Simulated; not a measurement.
# Sn4Sb4Y4, LDA: a self-consistent calculation at fixed positions

Program: an electronic-structure code (development build), plane waves with its own PAW datasets. The cell is a known structure type with other elements put in, at an estimated volume. It was generated, and needn't be a real material.

## Input

Lengths are in Å, energies in eV and positions fractional. Keys for the starting density, mixing and convergence are left out.

```yaml
crystal:
  lattice:
    - [7.856723, 0.0, 0.0]
    - [0.0, 4.973786, 0.0]
    - [0.0, 0.0, 8.237279]
  atoms:
    - { symbol: Sn, position: [0.756, 0.25, 0.623] }
    - { symbol: Sn, position: [0.744, 0.75, 0.123] }
    - { symbol: Sn, position: [0.256, 0.25, 0.877] }
    - { symbol: Sn, position: [0.244, 0.75, 0.377] }
    - { symbol: Sb, position: [0.142, 0.25, 0.561] }
    - { symbol: Sb, position: [0.358, 0.75, 0.061] }
    - { symbol: Sb, position: [0.642, 0.25, 0.939] }
    - { symbol: Sb, position: [0.858, 0.75, 0.439] }
    - { symbol: "Y", position: [0.021, 0.25, 0.18] }
    - { symbol: "Y", position: [0.479, 0.75, 0.68] }
    - { symbol: "Y", position: [0.521, 0.25, 0.32] }
    - { symbol: "Y", position: [0.979, 0.75, 0.82] }
kpoints:
  mp_grid: { grid: [3, 4, 3], shift: [0.0, 0.0, 0.5] }
magnetization:
  spin_polarized: false
scf:
  occupations: { method: cold, width: 0.1852 }
  lower_state_search: "off"
hamiltonian:
  pseudopotentials: { kind: paw }
  xc: lda
basis:
  ecutwfc: 420
```

## Result

- Free energy: -63847.3369 eV per cell, -5320.6114 eV per atom (its zero depends on the PAW datasets)
- Energy extrapolated to zero smearing: -63847.3331 eV per cell
- Valence electrons: 160
- k-points at the start of the run: 12
- Spin: not polarised

Electrons near each atom are the smooth valence density's integral over a sphere (radii in Å: Sn 1.40, Sb 1.40, Y 1.40). The spheres may overlap, only waves up to 11 Å⁻¹ are summed, and the values aren't ionic charges.

| Atom | Electrons |
|---|---|
| Sn 1 | 12.40 |
| Sn 2 | 12.40 |
| Sn 3 | 12.40 |
| Sn 4 | 12.40 |
| Sb 5 | 13.18 |
| Sb 6 | 13.18 |
| Sb 7 | 13.18 |
| Sb 8 | 13.18 |
| Y 9 | 8.82 |
| Y 10 | 8.82 |
| Y 11 | 8.82 |
| Y 12 | 8.82 |

Long-wave Fourier components of the smooth valence density, as its integral over the cell times exp(-iG·r), in electrons:

| h k l | d, Å | Re | Im |
|---|---|---|---|
| 1 0 1 | 5.685 | -16.2 | 0.00 |
| 1 0 -1 | 5.685 | -16.2 | 0.00 |
| 0 1 1 | 4.258 | 19.8 | 0.00 |
| 0 1 -1 | 4.258 | -19.8 | 0.00 |
| 0 0 2 | 4.119 | 15.0 | 0.00 |
| 2 0 0 | 3.928 | -22.5 | 0.00 |
| 1 1 1 | 3.743 | 1.03 | 0.00 |
| 1 1 -1 | 3.743 | 1.03 | 0.00 |
| 1 -1 1 | 3.743 | -1.03 | 0.00 |
| 1 -1 -1 | 3.743 | -1.03 | 0.00 |
| 1 0 2 | 3.648 | 13.2 | 0.00 |
| 1 0 -2 | 3.648 | -13.2 | 0.00 |
| 2 0 1 | 3.546 | 6.87 | 0.00 |
| 2 0 -1 | 3.546 | -6.87 | 0.00 |

This state isn't known to be the ground state.
